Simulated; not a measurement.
# P4Sn8, PBE: a self-consistent calculation at fixed positions

Program: an electronic-structure code (development build), plane waves with its own PAW datasets. The cell is a known structure type with other elements put in, then strained and with its atoms displaced. It was generated, and needn't be a real material.

## Input

Lengths are in Å, energies in eV and positions fractional. Keys for the starting density, mixing and convergence are left out.

```yaml
crystal:
  lattice:
    - [0.046507, 5.27863, -0.154476]
    - [0.061434, -2.902329, 9.439907]
    - [4.830704, 2.679734, -0.03401]
  atoms:
    - { symbol: P, position: [0.109981, 0.256503, 0.980877] }
    - { symbol: P, position: [0.857348, 0.769942, 0.962285] }
    - { symbol: P, position: [0.129715, 0.253231, 0.472547] }
    - { symbol: P, position: [0.379185, 0.757715, 0.47724] }
    - { symbol: Sn, position: [0.426048, 0.838885, 0.946809] }
    - { symbol: Sn, position: [0.597349, 0.175243, 0.040522] }
    - { symbol: Sn, position: [0.861948, 0.66548, 0.513993] }
    - { symbol: Sn, position: [0.633941, 0.31995, 0.507959] }
    - { symbol: Sn, position: [0.817345, 0.003776, 0.349375] }
    - { symbol: Sn, position: [0.233261, 0.013445, 0.586798] }
    - { symbol: Sn, position: [0.419537, 0.487855, 0.141645] }
    - { symbol: Sn, position: [0.041157, 0.501377, 0.880568] }
kpoints:
  mp_grid: { grid: [4, 2, 4], shift: [0.5, 0.0, 0.5] }
magnetization:
  spin_polarized: false
scf:
  occupations: { method: fermi_dirac }
  lower_state_search: "off"
hamiltonian:
  pseudopotentials: { kind: paw }
  xc: pbe
basis:
  ecutwfc: 420
```

## Result

- Free energy: -51209.9409 eV per cell, -4267.4951 eV per atom (its zero depends on the PAW datasets)
- Energy extrapolated to zero smearing: -51209.8540 eV per cell
- Valence electrons: 132
- k-points at the start of the run: 16
- Spin: not polarised

Electrons near each atom are the smooth valence density's integral over a sphere (radii in Å: P 1.39, Sn 1.40). The spheres may overlap, only waves up to 11 Å⁻¹ are summed, and the values aren't ionic charges.

| Atom | Electrons |
|---|---|
| P 1 | 4.73 |
| P 2 | 4.58 |
| P 3 | 4.66 |
| P 4 | 4.62 |
| Sn 5 | 12.29 |
| Sn 6 | 12.43 |
| Sn 7 | 12.34 |
| Sn 8 | 12.37 |
| Sn 9 | 12.36 |
| Sn 10 | 12.37 |
| Sn 11 | 12.31 |
| Sn 12 | 12.27 |

Long-wave Fourier components of the smooth valence density, as its integral over the cell times exp(-iG·r), in electrons:

| h k l | d, Å | Re | Im |
|---|---|---|---|
| 0 1 0 | 9.350 | 1.15 | -3.49 |
| 0 0 1 | 4.806 | -1.79 | -1.78 |
| 0 2 0 | 4.675 | 6.75 | 0.49 |
| 1 -1 1 | 4.564 | -3.94 | 8.09 |
| 1 -1 0 | 4.518 | -9.01 | -7.61 |
| 1 0 1 | 4.476 | -2.39 | -0.33 |
| 1 0 0 | 4.396 | -7.59 | 4.56 |
| 0 1 1 | 4.308 | -15.9 | -1.90 |
| 0 1 -1 | 4.242 | -3.08 | 2.26 |
| 1 -2 1 | 3.808 | -0.02 | 2.91 |
| 1 -2 0 | 3.804 | 3.31 | -0.79 |
| 1 1 1 | 3.659 | 11.8 | -9.60 |
| 1 1 0 | 3.595 | -0.36 | 7.32 |
| 0 2 1 | 3.383 | -1.99 | 0.05 |

This state isn't known to be the ground state.
